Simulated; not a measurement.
# Ni4S4Lu3Mg3, r2SCAN: a self-consistent calculation at fixed positions

Program: an electronic-structure code (development build), plane waves with its own PAW datasets. The cell is a stack of two films. It was generated, and needn't be a real material.

## Input

Lengths are in Å, energies in eV and positions fractional. Keys for the starting density, mixing and convergence are left out.

```yaml
crystal:
  lattice:
    - [4.307439, -0.015313, -0.002209]
    - [0.012088, -3.645229, 0.042985]
    - [-0.00805, -0.19847, 16.109185]
  atoms:
    - { symbol: Ni, position: [0.414971, 0.471473, 0.033362] }
    - { symbol: Ni, position: [0.412785, 0.980299, 0.239094] }
    - { symbol: Ni, position: [0.913538, 0.458503, 0.034584] }
    - { symbol: Ni, position: [0.910202, 0.968578, 0.237213] }
    - { symbol: S, position: [0.662011, 0.973701, 0.102268] }
    - { symbol: S, position: [0.655479, 0.476121, 0.305787] }
    - { symbol: S, position: [0.147834, 0.468403, 0.171075] }
    - { symbol: S, position: [0.172001, 0.966497, 0.373774] }
    - { symbol: Lu, position: [0.429398, 0.353667, 0.463356] }
    - { symbol: Lu, position: [0.43282, 0.363905, 0.653548] }
    - { symbol: Lu, position: [0.417863, 0.361855, 0.845812] }
    - { symbol: Mg, position: [0.925514, 0.877884, 0.562984] }
    - { symbol: Mg, position: [0.92496, 0.871194, 0.748991] }
    - { symbol: Mg, position: [0.930057, 0.859226, 0.943821] }
kpoints:
  mp_grid: { grid: [4, 5, 2], shift: [0.5, 0.0, 0.0] }
magnetization:
  spin_polarized: false
scf:
  occupations: { method: fermi_dirac, width: 0.0312 }
  lower_state_search: "off"
hamiltonian:
  pseudopotentials: { kind: paw }
  xc: r2scan
basis:
  ecutwfc: 500
```

## Result

- Free energy: -77014.6621 eV per cell, -5501.0473 eV per atom (its zero depends on the PAW datasets)
- Energy extrapolated to zero smearing: -77014.6411 eV per cell
- Valence electrons: 201
- k-points at the start of the run: 20
- Spin: not polarised

Electrons near each atom are the smooth valence density's integral over a sphere (radii in Å: Ni 1.38, S 1.32, Lu 1.40, Mg 1.40). The spheres may overlap, only waves up to 11 Å⁻¹ are summed, and the values aren't ionic charges.

| Atom | Electrons |
|---|---|
| Ni 1 | 17.95 |
| Ni 2 | 18.23 |
| Ni 3 | 18.27 |
| Ni 4 | 18.24 |
| S 5 | 5.44 |
| S 6 | 5.42 |
| S 7 | 5.43 |
| S 8 | 5.50 |
| Lu 9 | 23.03 |
| Lu 10 | 22.90 |
| Lu 11 | 22.82 |
| Mg 12 | 9.02 |
| Mg 13 | 9.05 |
| Mg 14 | 9.38 |

Long-wave Fourier components of the smooth valence density, as its integral over the cell times exp(-iG·r), in electrons:

| h k l | d, Å | Re | Im |
|---|---|---|---|
| 0 0 1 | 16.106 | 14.9 | -9.42 |
| 0 0 2 | 8.053 | 0.43 | -10.5 |
| 0 0 3 | 5.369 | 4.73 | 10.9 |
| 1 0 0 | 4.307 | -32.7 | -15.9 |
| 1 0 -1 | 4.162 | 10.7 | 22.8 |
| 1 0 1 | 4.160 | 24.1 | -2.66 |
| 0 0 4 | 4.026 | 33.0 | -0.92 |
| 1 0 -2 | 3.800 | -8.01 | 7.55 |
| 1 0 2 | 3.796 | 7.57 | -7.16 |
| 0 1 0 | 3.644 | -20.2 | -28.6 |
| 0 1 1 | 3.573 | -1.92 | -20.4 |
| 0 1 -1 | 3.536 | -28.7 | 38.4 |
| 1 0 -3 | 3.361 | 14.8 | 1.83 |
| 1 0 3 | 3.358 | 6.53 | 16.9 |

This state isn't known to be the ground state.
